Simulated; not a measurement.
# Ge4Tb4Ti4, PBE: a self-consistent calculation at fixed positions

Program: an electronic-structure code (development build), plane waves with its own PAW datasets. The cell is strained, with displaced atoms. It was generated, and needn't be a real material.

## Input

Lengths are in Å, energies in eV and positions fractional. Keys for the starting density, mixing and convergence are left out.

```yaml
crystal:
  lattice:
    - [7.985489, 0.042568, 0.013493]
    - [0.021284, 3.923204, 0.059898]
    - [4.005498, 0.134513, 7.454733]
  atoms:
    - { symbol: Ge, position: [0.010766, 0.275659, 0.271441] }
    - { symbol: Ge, position: [0.507147, 0.263878, 0.262056] }
    - { symbol: Ge, position: [0.485038, 0.759187, 0.74307] }
    - { symbol: Ge, position: [0.00312, 0.738169, 0.734454] }
    - { symbol: Tb, position: [0.302083, 0.247973, 0.648014] }
    - { symbol: Tb, position: [0.802569, 0.241892, 0.636466] }
    - { symbol: Tb, position: [0.209505, 0.747241, 0.359402] }
    - { symbol: Tb, position: [0.708794, 0.795109, 0.337623] }
    - { symbol: Ti, position: [0.350771, 0.304902, 0.013978] }
    - { symbol: Ti, position: [0.847592, 0.297702, 0.009423] }
    - { symbol: Ti, position: [0.131316, 0.805472, 0.988598] }
    - { symbol: Ti, position: [0.632465, 0.736216, 0.011433] }
kpoints:
  mp_grid: { grid: [3, 5, 3], shift: [0.5, 0.5, 0.0] }
magnetization:
  spin_polarized: false
scf:
  occupations: { method: fermi_dirac }
  lower_state_search: "off"
hamiltonian:
  pseudopotentials: { kind: paw }
  xc: pbe
basis:
  ecutwfc: 420
```

## Result

- Free energy: -66938.7611 eV per cell, -5578.2301 eV per atom (its zero depends on the PAW datasets)
- Energy extrapolated to zero smearing: -66937.1345 eV per cell
- Valence electrons: 180
- k-points at the start of the run: 23
- Spin: not polarised

Electrons near each atom are the smooth valence density's integral over a sphere (radii in Å: Ge 1.40, Tb 1.40, Ti 1.40). The spheres may overlap, only waves up to 11 Å⁻¹ are summed, and the values aren't ionic charges.

| Atom | Electrons |
|---|---|
| Ge 1 | 13.28 |
| Ge 2 | 13.38 |
| Ge 3 | 13.24 |
| Ge 4 | 13.25 |
| Tb 5 | 17.03 |
| Tb 6 | 16.97 |
| Tb 7 | 17.01 |
| Tb 8 | 17.03 |
| Ti 9 | 10.98 |
| Ti 10 | 11.10 |
| Ti 11 | 10.92 |
| Ti 12 | 11.04 |

Long-wave Fourier components of the smooth valence density, as its integral over the cell times exp(-iG·r), in electrons:

| h k l | d, Å | Re | Im |
|---|---|---|---|
| 0 0 1 | 7.445 | -2.53 | -2.70 |
| 1 0 1 | 7.046 | 1.78 | 2.85 |
| 1 0 0 | 7.028 | -0.10 | -1.63 |
| 1 0 2 | 4.221 | 5.21 | 2.38 |
| 1 0 -1 | 4.210 | -5.63 | -0.18 |
| 2 0 1 | 3.993 | -10.7 | -0.40 |
| 0 1 0 | 3.922 | -1.79 | -0.05 |
| 0 0 2 | 3.723 | -23.8 | -2.04 |
| 2 0 2 | 3.523 | -5.77 | 1.76 |
| 0 1 1 | 3.514 | -7.17 | 3.31 |
| 2 0 0 | 3.514 | -8.00 | 1.50 |
| 1 1 1 | 3.462 | 3.06 | -2.21 |
| 1 -1 0 | 3.432 | -1.63 | 1.91 |
| 0 1 -1 | 3.427 | -2.84 | 1.75 |

This state isn't known to be the ground state.
